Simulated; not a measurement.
# Be2Cu2Br2S4, BLYP: a self-consistent calculation at fixed positions

Program: an electronic-structure code (development build), plane waves with its own PAW datasets. The cell is a known structure type with other elements put in, at an estimated volume. It was generated, and needn't be a real material.

## Input

Lengths are in Å, energies in eV and positions fractional. Keys for the starting density, mixing and convergence are left out.

```yaml
crystal:
  lattice:
    - [0.0, 3.59759934, 0.0]
    - [5.92034308, -1.79879917, 0.0]
    - [0.17127671, 0.0, -8.83996278]
  atoms:
    - { symbol: Be, position: [0.28673, 0.57346, 0.31185] }
    - { symbol: Be, position: [0.71327, 0.42654, 0.68815] }
    - { symbol: Cu, position: [0.0, 0.0, 0.0] }
    - { symbol: Cu, position: [0.0, 0.0, 0.5] }
    - { symbol: Br, position: [0.36487, 0.72974, 0.92411] }
    - { symbol: Br, position: [0.63513, 0.27026, 0.07589] }
    - { symbol: S, position: [0.35424, 0.70848, 0.54971] }
    - { symbol: S, position: [0.64576, 0.29152, 0.45029] }
    - { symbol: S, position: [0.91539, 0.83078, 0.25877] }
    - { symbol: S, position: [0.08461, 0.16922, 0.74123] }
kpoints:
  mp_grid: { grid: [5, 3, 2], shift: [0.0, 0.5, 0.0] }
magnetization:
  spin_polarized: false
scf:
  occupations: { method: gaussian, width: 0.0293 }
  lower_state_search: "off"
hamiltonian:
  pseudopotentials: { kind: paw }
  xc: blyp
basis:
  ecutwfc: 420
```

## Result

- Free energy: -22670.7012 eV per cell, -2267.0701 eV per atom (its zero depends on the PAW datasets)
- Energy extrapolated to zero smearing: -22670.6990 eV per cell
- Valence electrons: 80
- k-points at the start of the run: 16
- Spin: not polarised

Electrons near each atom are the smooth valence density's integral over a sphere (radii in Å: Be 1.31, Cu 1.40, Br 1.40, S 1.32). The spheres may overlap, only waves up to 11 Å⁻¹ are summed, and the values aren't ionic charges.

| Atom | Electrons |
|---|---|
| Be 1 | 1.42 |
| Be 2 | 1.42 |
| Cu 3 | 18.47 |
| Cu 4 | 18.47 |
| Br 5 | 6.09 |
| Br 6 | 6.09 |
| S 7 | 5.21 |
| S 8 | 5.21 |
| S 9 | 5.24 |
| S 10 | 5.24 |

Long-wave Fourier components of the smooth valence density, as its integral over the cell times exp(-iG·r), in electrons:

| h k l | d, Å | Re | Im |
|---|---|---|---|
| 0 0 1 | 8.840 | -1.00 | 0.00 |
| 0 1 0 | 5.919 | 33.5 | 0.00 |
| 0 1 1 | 4.963 | 3.12 | 0.00 |
| 0 1 -1 | 4.875 | 0.04 | 0.00 |
| 0 0 2 | 4.420 | 35.5 | 0.00 |
| 0 1 2 | 3.575 | 23.0 | 0.00 |
| 0 1 -2 | 3.509 | 29.7 | 0.00 |
| 1 0 0 | 3.442 | 27.1 | 0.00 |
| 1 -1 0 | 3.442 | 27.1 | 0.00 |
| 1 0 1 | 3.214 | 5.19 | 0.00 |
| 1 -1 -1 | 3.214 | 5.19 | 0.00 |
| 1 0 -1 | 3.201 | -6.33 | 0.00 |
| 1 -1 1 | 3.201 | -6.33 | 0.00 |
| 0 2 0 | 2.960 | 16.5 | 0.00 |

This state isn't known to be the ground state.
